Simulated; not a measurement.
# LiBF4Ge, PBE: a self-consistent calculation at fixed positions

Program: an electronic-structure code (development build), plane waves with its own PAW datasets. The cell is a slab in vacuum. It was generated, and needn't be a real material.

## Input

Lengths are in Å, energies in eV and positions fractional. Keys for the starting density, mixing and convergence are left out.

```yaml
crystal:
  lattice:
    - [4.851125, 0.0, 0.0]
    - [2.324362, -4.029702, 0.0]
    - [0.0, 0.0, 22.06617239]
  atoms:
    - { symbol: Li, position: [0.475794, 0.452867, 0.42562987] }
    - { symbol: B, position: [0.085048, 0.124287, 0.47617045] }
    - { symbol: F, position: [0.660836, 0.109383, 0.57437013] }
    - { symbol: F, position: [0.768557, 0.939714, 0.44733542] }
    - { symbol: F, position: [0.465898, 0.678724, 0.515178] }
    - { symbol: F, position: [0.063446, 0.497902, 0.5484467] }
    - { symbol: Ge, position: [0.718995, 0.794799, 0.51678552] }
kpoints:
  mp_grid: { grid: [4, 5, 1], shift: [0.0, 0.5, 0.0] }
magnetization:
  spin_polarized: false
scf:
  occupations: { method: fermi_dirac }
hamiltonian:
  pseudopotentials: { kind: paw }
  xc: pbe
basis:
  ecutwfc: 420
efield:
  axis: 3
  dipole_correction: true
```

## Result

- Free energy: -7882.3485 eV per cell, -1126.0498 eV per atom (its zero depends on the PAW datasets)
- Energy extrapolated to zero smearing: -7882.3040 eV per cell
- Valence electrons: 48
- k-points at the start of the run: 11
- Spin: not polarised

Electrons near each atom are the smooth valence density's integral over a sphere (radii in Å: Li 1.40, B 1.15, F 0.96, Ge 1.40). The spheres may overlap, only waves up to 11 Å⁻¹ are summed, and the values aren't ionic charges.

| Atom | Electrons |
|---|---|
| Li 1 | 2.42 |
| B 2 | 2.10 |
| F 3 | 6.65 |
| F 4 | 6.75 |
| F 5 | 6.89 |
| F 6 | 6.76 |
| Ge 7 | 15.72 |

Long-wave Fourier components of the smooth valence density, as its integral over the cell times exp(-iG·r), in electrons:

| h k l | d, Å | Re | Im |
|---|---|---|---|
| 0 0 1 | 22.066 | -45.7 | 3.40 |
| 0 0 2 | 11.033 | 39.3 | -6.37 |
| 0 0 3 | 7.355 | -30.2 | 8.54 |
| 0 0 4 | 5.516 | 20.0 | -9.70 |
| 0 0 5 | 4.413 | -10.5 | 9.92 |
| 1 0 0 | 4.202 | -5.38 | 17.2 |
| 1 0 1 | 4.128 | 4.15 | -16.5 |
| 1 0 -1 | 4.128 | 6.03 | -16.2 |
| 1 1 0 | 4.110 | -11.4 | 9.55 |
| 1 1 1 | 4.040 | 10.1 | -10.8 |
| 1 1 -1 | 4.040 | 12.3 | -5.96 |
| 0 1 0 | 4.030 | 4.04 | 12.1 |
| 0 1 1 | 3.964 | -3.16 | -13.2 |
| 0 1 -1 | 3.964 | -4.10 | -11.6 |

This state isn't known to be the ground state.
